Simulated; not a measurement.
# Na4S4C4N4, LDA: a self-consistent calculation at fixed positions

Program: an electronic-structure code (development build), plane waves with its own PAW datasets. The cell matches entry 2106742 of the Crystallography Open Database, at 1.036 times its volume per atom.

## Input

Lengths are in Å, energies in eV and positions fractional. Keys for the starting density, mixing and convergence are left out.

```yaml
crystal:
  lattice:
    - [13.54074769, 0.0, 0.0]
    - [0.0, 4.13913737, 0.0]
    - [0.0, 0.0, 5.7279994]
  atoms:
    - { symbol: Na, position: [0.3919, 0.25, 0.9337] }
    - { symbol: Na, position: [0.1081, 0.75, 0.4337] }
    - { symbol: Na, position: [0.8919, 0.25, 0.5663] }
    - { symbol: Na, position: [0.6081, 0.75, 0.0663] }
    - { symbol: S, position: [0.1856, 0.25, 0.1137] }
    - { symbol: S, position: [0.3144, 0.75, 0.6137] }
    - { symbol: S, position: [0.6856, 0.25, 0.3863] }
    - { symbol: S, position: [0.8144, 0.75, 0.8863] }
    - { symbol: C, position: [0.1127, 0.25, 0.8758] }
    - { symbol: C, position: [0.3873, 0.75, 0.3758] }
    - { symbol: C, position: [0.6127, 0.25, 0.6242] }
    - { symbol: C, position: [0.8873, 0.75, 0.1242] }
    - { symbol: "N", position: [0.0627, 0.25, 0.7066] }
    - { symbol: "N", position: [0.4373, 0.75, 0.2066] }
    - { symbol: "N", position: [0.5627, 0.25, 0.7934] }
    - { symbol: "N", position: [0.9373, 0.75, 0.2934] }
kpoints:
  mp_grid: { grid: [2, 4, 3], shift: [0.0, 0.5, 0.5] }
magnetization:
  spin_polarized: false
scf:
  occupations: { method: fermi_dirac }
  lower_state_search: "off"
hamiltonian:
  pseudopotentials: { kind: paw }
  xc: lda
basis:
  ecutwfc: 420
```

## Result

- Free energy: -11815.8680 eV per cell, -738.4917 eV per atom (its zero depends on the PAW datasets)
- Energy extrapolated to zero smearing: -11815.8680 eV per cell
- Valence electrons: 96
- k-points at the start of the run: 8
- Spin: not polarised

Electrons near each atom are the smooth valence density's integral over a sphere (radii in Å: Na 1.40, S 1.32, C 1.06, N 1.02). The spheres may overlap, only waves up to 11 Å⁻¹ are summed, and the values aren't ionic charges.

| Atom | Electrons |
|---|---|
| Na 1 | 8.24 |
| Na 2 | 8.24 |
| Na 3 | 8.24 |
| Na 4 | 8.24 |
| S 5 | 5.55 |
| S 6 | 5.55 |
| S 7 | 5.55 |
| S 8 | 5.55 |
| C 9 | 4.72 |
| C 10 | 4.72 |
| C 11 | 4.72 |
| C 12 | 4.72 |
| N 13 | 5.27 |
| N 14 | 5.27 |
| N 15 | 5.27 |
| N 16 | 5.27 |

Long-wave Fourier components of the smooth valence density, as its integral over the cell times exp(-iG·r), in electrons:

| h k l | d, Å | Re | Im |
|---|---|---|---|
| 2 0 0 | 6.770 | 8.21 | 0.00 |
| 1 0 1 | 5.275 | -14.4 | 0.00 |
| 1 0 -1 | 5.275 | -14.4 | 0.00 |
| 2 0 1 | 4.373 | -0.16 | 0.00 |
| 2 0 -1 | 4.373 | 0.16 | 0.00 |
| 3 0 1 | 3.545 | -3.26 | 0.00 |
| 3 0 -1 | 3.545 | -3.26 | 0.00 |
| 2 1 0 | 3.531 | -2.80 | 0.00 |
| 2 -1 0 | 3.531 | 2.80 | 0.00 |
| 4 0 0 | 3.385 | -35.3 | 0.00 |
| 0 1 1 | 3.355 | 24.4 | 0.00 |
| 0 1 -1 | 3.355 | -24.4 | 0.00 |
| 1 1 1 | 3.256 | -26.8 | 0.00 |
| 1 1 -1 | 3.256 | -26.8 | 0.00 |

This state isn't known to be the ground state.
